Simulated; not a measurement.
# Pd15, r2SCAN: a self-consistent calculation at fixed positions

Program: an electronic-structure code (development build), plane waves with its own PAW datasets. The cell is a slab in vacuum. It was generated, and needn't be a real material.

## Input

Lengths are in Å, energies in eV and positions fractional. Keys for the starting density, mixing and convergence are left out.

```yaml
crystal:
  lattice:
    - [2.890943, 0.0, 0.0]
    - [0.040671, 2.886083, 0.0]
    - [0.0, 0.0, 45.38574762]
  atoms:
    - { symbol: Pd, position: [0.804922, 0.768344, 0.18728346] }
    - { symbol: Pd, position: [0.279173, 0.219663, 0.24017792] }
    - { symbol: Pd, position: [0.719029, 0.755916, 0.27677809] }
    - { symbol: Pd, position: [0.19321, 0.291804, 0.32335451] }
    - { symbol: Pd, position: [0.738746, 0.696018, 0.36799979] }
    - { symbol: Pd, position: [0.311874, 0.234331, 0.41145552] }
    - { symbol: Pd, position: [0.774006, 0.668763, 0.45813945] }
    - { symbol: Pd, position: [0.25803, 0.247091, 0.49893638] }
    - { symbol: Pd, position: [0.811639, 0.725785, 0.54672026] }
    - { symbol: Pd, position: [0.339329, 0.188543, 0.5888889] }
    - { symbol: Pd, position: [0.836618, 0.756751, 0.62830814] }
    - { symbol: Pd, position: [0.347581, 0.24419, 0.68056154] }
    - { symbol: Pd, position: [0.792759, 0.700565, 0.72564879] }
    - { symbol: Pd, position: [0.334203, 0.221427, 0.76828627] }
    - { symbol: Pd, position: [0.866026, 0.638405, 0.81271654] }
kpoints:
  mp_grid: { grid: [6, 6, 1], shift: [0.5, 0.5, 0.0] }
magnetization:
  spin_polarized: false
scf:
  occupations: { method: fermi_dirac, width: 0.0122 }
  lower_state_search: "off"
hamiltonian:
  pseudopotentials: { kind: paw }
  xc: r2scan
efield:
  axis: 3
  dipole_correction: true
basis:
  ecutwfc: 500
```

## Result

- Free energy: -104781.6070 eV per cell, -6985.4405 eV per atom (its zero depends on the PAW datasets)
- Energy extrapolated to zero smearing: -104781.5962 eV per cell
- Valence electrons: 270
- k-points at the start of the run: 18
- Spin: not polarised

Electrons near each atom are the smooth valence density's integral over a sphere (radii in Å: Pd 1.40). The spheres may overlap, only waves up to 11 Å⁻¹ are summed, and the values aren't ionic charges.

| Atom | Electrons |
|---|---|
| Pd 1 | 16.98 |
| Pd 2 | 17.25 |
| Pd 3 | 17.32 |
| Pd 4 | 17.15 |
| Pd 5 | 17.20 |
| Pd 6 | 17.16 |
| Pd 7 | 17.21 |
| Pd 8 | 17.20 |
| Pd 9 | 17.17 |
| Pd 10 | 17.31 |
| Pd 11 | 17.19 |
| Pd 12 | 17.08 |
| Pd 13 | 17.19 |
| Pd 14 | 17.19 |
| Pd 15 | 17.07 |

Long-wave Fourier components of the smooth valence density, as its integral over the cell times exp(-iG·r), in electrons:

| h k l | d, Å | Re | Im |
|---|---|---|---|
| 0 0 1 | 45.386 | -112 | 0.31 |
| 0 0 2 | 22.693 | -54.8 | 2.16 |
| 0 0 3 | 15.129 | -1.63 | 0.76 |
| 0 0 4 | 11.346 | 29.4 | -5.91 |
| 0 0 5 | 9.077 | 23.5 | 1.53 |
| 0 0 6 | 7.564 | -6.57 | 4.86 |
| 0 0 7 | 6.484 | -9.65 | -2.54 |
| 0 0 8 | 5.673 | -8.42 | 3.27 |
| 0 0 9 | 5.043 | -11.8 | -11.4 |
| 0 0 10 | 4.539 | 10.7 | 7.88 |
| 0 0 11 | 4.126 | 15.5 | 5.99 |
| 0 0 12 | 3.782 | 7.59 | -3.66 |
| 0 0 13 | 3.491 | -8.87 | -11.7 |
| 0 0 14 | 3.242 | -27.7 | 12.3 |

This state isn't known to be the ground state.
